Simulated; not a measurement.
# F12Cu2Sn2, PBE: a self-consistent calculation at fixed positions

Program: an electronic-structure code (development build), plane waves with its own PAW datasets. The cell is a known structure type with other elements put in, at an estimated volume. It was generated, and needn't be a real material.

## Input

Lengths are in Å, energies in eV and positions fractional. Keys for the starting density, mixing and convergence are left out.

```yaml
crystal:
  lattice:
    - [10.60992964, 0.0, 0.0]
    - [-2.65248241, 4.5942362, 0.0]
    - [0.0, -3.0628211, 4.72807707]
  atoms:
    - { symbol: F, position: [0.2105, 0.23, 0.249] }
    - { symbol: F, position: [0.7105, 0.23, 0.249] }
    - { symbol: F, position: [0.0095, 0.44, 0.249] }
    - { symbol: F, position: [0.5095, 0.44, 0.249] }
    - { symbol: F, position: [0.4045, 0.828, 0.249] }
    - { symbol: F, position: [0.9045, 0.828, 0.249] }
    - { symbol: F, position: [0.2895, 0.77, 0.751] }
    - { symbol: F, position: [0.7895, 0.77, 0.751] }
    - { symbol: F, position: [0.4905, 0.56, 0.751] }
    - { symbol: F, position: [0.9905, 0.56, 0.751] }
    - { symbol: F, position: [0.0955, 0.172, 0.751] }
    - { symbol: F, position: [0.5955, 0.172, 0.751] }
    - { symbol: Cu, position: [0.25, 0.0, 0.5], spin: 1.0 }
    - { symbol: Cu, position: [0.75, 0.0, 0.5], spin: -1.0 }
    - { symbol: Sn, position: [0.0, 0.0, 0.0] }
    - { symbol: Sn, position: [0.5, 0.0, 0.0] }
kpoints:
  mp_grid: { grid: [2, 5, 4], shift: [0.5, 0.0, 0.0] }
magnetization:
  spin_polarized: true
scf:
  occupations: { method: fermi_dirac }
hamiltonian:
  pseudopotentials: { kind: paw }
  xc: pbe
basis:
  ecutwfc: 420
```

## Result

- Free energy: -34995.0185 eV per cell, -2187.1887 eV per atom (its zero depends on the PAW datasets)
- Energy extrapolated to zero smearing: -34994.8720 eV per cell
- Valence electrons: 150
- k-points at the start of the run: 20
- Spin: collinear
- Total spin moment of the cell: about -1.9 μB

Electrons near each atom are the smooth valence density's integral over a sphere (radii in Å: F 0.96, Cu 1.40, Sn 1.40). The spheres may overlap, only waves up to 11 Å⁻¹ are summed, and the values aren't ionic charges. The spin moments are the program's own, from other spheres that don't overlap.

| Atom | Electrons | Spin moment, μB |
|---|---|---|
| F 1 | 6.65 | -0.06 |
| F 2 | 6.65 | -0.06 |
| F 3 | 6.65 | -0.06 |
| F 4 | 6.65 | -0.06 |
| F 5 | 6.65 | -0.06 |
| F 6 | 6.65 | -0.06 |
| F 7 | 6.65 | -0.06 |
| F 8 | 6.65 | -0.06 |
| F 9 | 6.65 | -0.06 |
| F 10 | 6.65 | -0.06 |
| F 11 | 6.65 | -0.06 |
| F 12 | 6.65 | -0.06 |
| Cu 13 | 17.52 | -0.65 |
| Cu 14 | 17.52 | -0.65 |
| Sn 15 | 12.61 | 0.00 |
| Sn 16 | 12.61 | 0.00 |

Long-wave Fourier components of the smooth valence density, as its integral over the cell times exp(-iG·r), in electrons:

| h k l | d, Å | Re | Im |
|---|---|---|---|
| 0 0 1 | 4.728 | -11.5 | 0.00 |
| 2 0 0 | 4.371 | -0.11 | 0.00 |
| 2 -1 0 | 4.371 | -0.11 | 0.00 |
| 0 1 -1 | 4.371 | -0.11 | 0.00 |
| 0 1 0 | 3.856 | 42.0 | 0.00 |
| 2 0 -1 | 3.856 | 42.0 | 0.00 |
| 2 -1 1 | 3.856 | 42.0 | 0.00 |
| 2 0 1 | 2.807 | 50.1 | 0.00 |
| 2 -1 -1 | 2.807 | 50.1 | 0.00 |
| 0 1 -2 | 2.807 | 50.1 | 0.00 |
| 2 1 -1 | 2.652 | 14.7 | 0.00 |
| 2 -2 1 | 2.652 | 14.7 | 0.00 |
| 4 -1 0 | 2.652 | 14.7 | 0.00 |
| 0 1 1 | 2.414 | -21.8 | 0.00 |

This state isn't known to be the ground state.
